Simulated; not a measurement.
# CuF3, PBEsol +U with spin-orbit coupling: a self-consistent calculation at fixed positions

Program: an electronic-structure code (development build), plane waves with its own PAW datasets. The cell is a known structure type with other elements put in, at an estimated volume. It was generated, and needn't be a real material.

## Input

Lengths are in Å, energies in eV and positions fractional. Keys for the starting density, mixing and convergence are left out.

```yaml
crystal:
  lattice:
    - [3.64669809, 0.0, 0.0]
    - [0.0, 3.64669809, 0.0]
    - [0.0, 0.0, 3.64669809]
  atoms:
    - { symbol: Cu, position: [0.0, 0.0, 0.0] }
    - { symbol: F, position: [0.5, 0.0, 0.0] }
    - { symbol: F, position: [0.0, 0.5, 0.0] }
    - { symbol: F, position: [0.0, 0.0, 0.5] }
kpoints:
  mp_grid: { grid: [5, 5, 5], shift: [0.5, 0.5, 0.5] }
magnetization:
  noncollinear: true
  spin_orbit: true
scf:
  occupations: { method: gaussian, width: 0.0148 }
hamiltonian:
  pseudopotentials: { kind: paw_fr }
  xc: pbesol
  hubbard:
    projectors: all-electron-ortho-atomic
    sites: [{ species: Cu, l: d, u_eff: 4.86 }]
basis:
  ecutwfc: 420
```

## Result

- Free energy: -8985.3884 eV per cell, -2246.3471 eV per atom (its zero depends on the PAW datasets)
- Energy extrapolated to zero smearing: -8985.3878 eV per cell
- Valence electrons: 40
- k-points at the start of the run: 10
- Spin: spinor wavefunctions, with every site's spin moment under 0.01 μB

Electrons near each atom are the smooth valence density's integral over a sphere (radii in Å: Cu 1.40, F 0.96). The spheres may overlap, only waves up to 11 Å⁻¹ are summed, and the values aren't ionic charges.

| Atom | Electrons |
|---|---|
| Cu 1 | 20.30 |
| F 2 | 6.70 |
| F 3 | 6.70 |
| F 4 | 6.70 |

Eigenvalues of the Hubbard occupation matrices (spin and orbital together):

- Cu 1 3d: 0.76 0.76 0.76 0.76 0.99 0.99 0.99 0.99 0.99 0.99

Long-wave Fourier components of the smooth valence density, as its integral over the cell times exp(-iG·r), in electrons:

| h k l | d, Å | Re | Im |
|---|---|---|---|
| 0 0 1 | 3.647 | 21.2 | 0.00 |
| 0 1 0 | 3.647 | 21.2 | 0.00 |
| 1 0 0 | 3.647 | 21.2 | 0.00 |
| 0 1 1 | 2.579 | 8.31 | 0.00 |
| 0 1 -1 | 2.579 | 8.31 | 0.00 |
| 1 0 1 | 2.579 | 8.31 | 0.00 |
| 1 0 -1 | 2.579 | 8.31 | 0.00 |
| 1 1 0 | 2.579 | 8.31 | 0.00 |
| 1 -1 0 | 2.579 | 8.31 | 0.00 |
| 1 1 1 | 2.105 | -0.73 | 0.00 |
| 1 1 -1 | 2.105 | -0.73 | 0.00 |
| 1 -1 1 | 2.105 | -0.73 | 0.00 |
| 1 -1 -1 | 2.105 | -0.73 | 0.00 |
| 0 0 2 | 1.823 | 21.1 | 0.00 |

This state isn't known to be the ground state.
